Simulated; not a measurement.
# CoN6P6H3, PBE +U: a self-consistent calculation at fixed positions

Program: an electronic-structure code (development build), plane waves with its own PAW datasets. The cell is a known structure type with other elements put in, then strained and with its atoms displaced. It was generated, and needn't be a real material.

## Input

Lengths are in Å, energies in eV and positions fractional. Keys for the starting density, mixing and convergence are left out.

```yaml
crystal:
  lattice:
    - [7.382802, 0.155569, -0.003155]
    - [-3.556674, 6.316404, -0.062391]
    - [-0.002814, -0.06588, 6.439872]
  atoms:
    - { symbol: Co, position: [0.99167, 0.9882, 0.003158] }
    - { symbol: "N", position: [0.374005, 0.99259, 0.317373] }
    - { symbol: "N", position: [0.003719, 0.375711, 0.326064] }
    - { symbol: "N", position: [0.616288, 0.601108, 0.327829] }
    - { symbol: "N", position: [0.010456, 0.627929, 0.663489] }
    - { symbol: "N", position: [0.6142, 0.993333, 0.714735] }
    - { symbol: "N", position: [0.376982, 0.404033, 0.688995] }
    - { symbol: P, position: [0.229065, 0.985842, 0.196014] }
    - { symbol: P, position: [0.012619, 0.248716, 0.176677] }
    - { symbol: P, position: [0.755839, 0.765035, 0.202363] }
    - { symbol: P, position: [0.024834, 0.795196, 0.790554] }
    - { symbol: P, position: [0.755213, 0.973089, 0.797766] }
    - { symbol: P, position: [0.223041, 0.235972, 0.82584] }
    - { symbol: H, position: [0.47984, 0.992747, 0.50625] }
    - { symbol: H, position: [0.996525, 0.473277, 0.476537] }
    - { symbol: H, position: [0.499934, 0.508751, 0.513598] }
kpoints:
  mp_grid: { grid: [3, 3, 3], shift: [0.5, 0.0, 0.5] }
magnetization:
  spin_polarized: true
scf:
  occupations: { method: fermi_dirac, width: 0.1483 }
hamiltonian:
  pseudopotentials: { kind: paw }
  xc: pbe
  hubbard:
    projectors: all-electron-ortho-atomic
    sites: [{ species: Co, l: d, u_eff: 3.73 }]
basis:
  ecutwfc: 420
```

## Result

- Free energy: -11989.1972 eV per cell, -749.3248 eV per atom (its zero depends on the PAW datasets)
- Energy extrapolated to zero smearing: -11989.0142 eV per cell
- Valence electrons: 80
- k-points at the start of the run: 14
- Spin: collinear
- Total spin moment of the cell: about 1.8 μB

Electrons near each atom are the smooth valence density's integral over a sphere (radii in Å: Co 1.39, N 1.02, P 1.39, H 0.66). The spheres may overlap, only waves up to 11 Å⁻¹ are summed, and the values aren't ionic charges. The spin moments are the program's own, from other spheres that don't overlap.

| Atom | Electrons | Spin moment, μB |
|---|---|---|
| Co 1 | 18.16 | 0.83 |
| N 2 | 5.32 | 0.02 |
| N 3 | 5.37 | 0.03 |
| N 4 | 5.11 | 0.02 |
| N 5 | 5.10 | 0.02 |
| N 6 | 5.42 | 0.01 |
| N 7 | 4.96 | 0.08 |
| P 8 | 6.43 | 0.01 |
| P 9 | 6.37 | 0.01 |
| P 10 | 5.91 | 0.01 |
| P 11 | 6.18 | 0.00 |
| P 12 | 6.75 | 0.00 |
| P 13 | 5.62 | 0.02 |
| H 14 | 0.46 | 0.00 |
| H 15 | 0.65 | 0.00 |
| H 16 | 0.53 | 0.00 |

Eigenvalues of the Hubbard occupation matrices (spin up; spin down):

- Co 1 3d: 0.85 0.89 0.90 0.91 0.95; 0.62 0.66 0.67 0.87 0.90

Long-wave Fourier components of the smooth valence density, as its integral over the cell times exp(-iG·r), in electrons:

| h k l | d, Å | Re | Im |
|---|---|---|---|
| 1 0 0 | 6.509 | 19.8 | -0.95 |
| 0 0 1 | 6.439 | 9.97 | 0.23 |
| 0 1 0 | 6.389 | 19.5 | 2.52 |
| 1 -1 0 | 6.276 | 20.1 | 0.83 |
| 1 0 -1 | 4.602 | 18.6 | 1.41 |
| 0 1 -1 | 4.582 | 22.1 | -1.19 |
| 1 0 1 | 4.554 | 18.6 | -0.21 |
| 1 -1 1 | 4.516 | 18.3 | 0.90 |
| 0 1 1 | 4.490 | 19.9 | 0.38 |
| 1 -1 -1 | 4.473 | 21.1 | 0.69 |
| 1 1 0 | 3.758 | -0.05 | 0.92 |
| 2 -1 0 | 3.689 | -0.59 | 0.92 |
| 1 -2 0 | 3.623 | -2.67 | -2.52 |
| 1 1 -1 | 3.271 | 38.5 | 1.89 |

This state isn't known to be the ground state.
